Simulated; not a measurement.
# Zr4P8, PBE: a self-consistent calculation at fixed positions

Program: an electronic-structure code (development build), plane waves with its own PAW datasets. The cell is strained, with displaced atoms. It was generated, and needn't be a real material.

## Input

Lengths are in Å, energies in eV and positions fractional. Keys for the starting density, mixing and convergence are left out.

```yaml
crystal:
  lattice:
    - [6.636055, 0.03086, 0.002194]
    - [0.016685, 3.454898, -0.042678]
    - [0.002953, -0.106267, 8.942077]
  atoms:
    - { symbol: Zr, position: [0.279147, 0.244795, 0.161475] }
    - { symbol: Zr, position: [0.217817, 0.891805, 0.662699] }
    - { symbol: Zr, position: [0.802159, 0.217559, 0.322771] }
    - { symbol: Zr, position: [0.735676, 0.700541, 0.832565] }
    - { symbol: P, position: [0.897636, 0.244687, 0.626512] }
    - { symbol: P, position: [0.598176, 0.711106, 0.141714] }
    - { symbol: P, position: [0.406339, 0.249604, 0.858054] }
    - { symbol: P, position: [0.117885, 0.778646, 0.356324] }
    - { symbol: P, position: [0.911663, 0.268257, 0.037186] }
    - { symbol: P, position: [0.624393, 0.638618, 0.501565] }
    - { symbol: P, position: [0.384352, 0.265887, 0.445084] }
    - { symbol: P, position: [0.111089, 0.719618, 0.970013] }
kpoints:
  mp_grid: { grid: [3, 5, 2], shift: [0.0, 0.5, 0.0] }
magnetization:
  spin_polarized: false
scf:
  occupations: { method: fermi_dirac }
  lower_state_search: "off"
hamiltonian:
  pseudopotentials: { kind: paw }
  xc: pbe
basis:
  ecutwfc: 420
```

## Result

- Free energy: -22790.1509 eV per cell, -1899.1792 eV per atom (its zero depends on the PAW datasets)
- Energy extrapolated to zero smearing: -22790.1107 eV per cell
- Valence electrons: 88
- k-points at the start of the run: 16
- Spin: not polarised

Electrons near each atom are the smooth valence density's integral over a sphere (radii in Å: Zr 1.40, P 1.39). The spheres may overlap, only waves up to 11 Å⁻¹ are summed, and the values aren't ionic charges.

| Atom | Electrons |
|---|---|
| Zr 1 | 10.24 |
| Zr 2 | 10.14 |
| Zr 3 | 10.24 |
| Zr 4 | 10.04 |
| P 5 | 4.70 |
| P 6 | 4.58 |
| P 7 | 4.62 |
| P 8 | 4.72 |
| P 9 | 4.94 |
| P 10 | 4.87 |
| P 11 | 4.89 |
| P 12 | 4.92 |

Long-wave Fourier components of the smooth valence density, as its integral over the cell times exp(-iG·r), in electrons:

| h k l | d, Å | Re | Im |
|---|---|---|---|
| 0 0 1 | 8.940 | 0.44 | -2.27 |
| 1 0 0 | 6.636 | 2.70 | -0.71 |
| 1 0 1 | 5.330 | -0.73 | 0.17 |
| 1 0 -1 | 5.326 | 0.00 | -0.30 |
| 0 0 2 | 4.470 | -7.95 | 0.44 |
| 1 0 2 | 3.709 | -16.6 | -1.44 |
| 1 0 -2 | 3.706 | 15.8 | -0.41 |
| 0 1 0 | 3.454 | 2.38 | -3.49 |
| 2 0 0 | 3.318 | -19.9 | 2.28 |
| 0 1 -1 | 3.248 | 11.3 | -0.59 |
| 0 1 1 | 3.196 | -18.6 | 2.20 |
| 2 0 1 | 3.111 | 4.28 | -0.57 |
| 2 0 -1 | 3.110 | -3.61 | 0.66 |
| 1 1 0 | 3.076 | 0.51 | -7.05 |

This state isn't known to be the ground state.
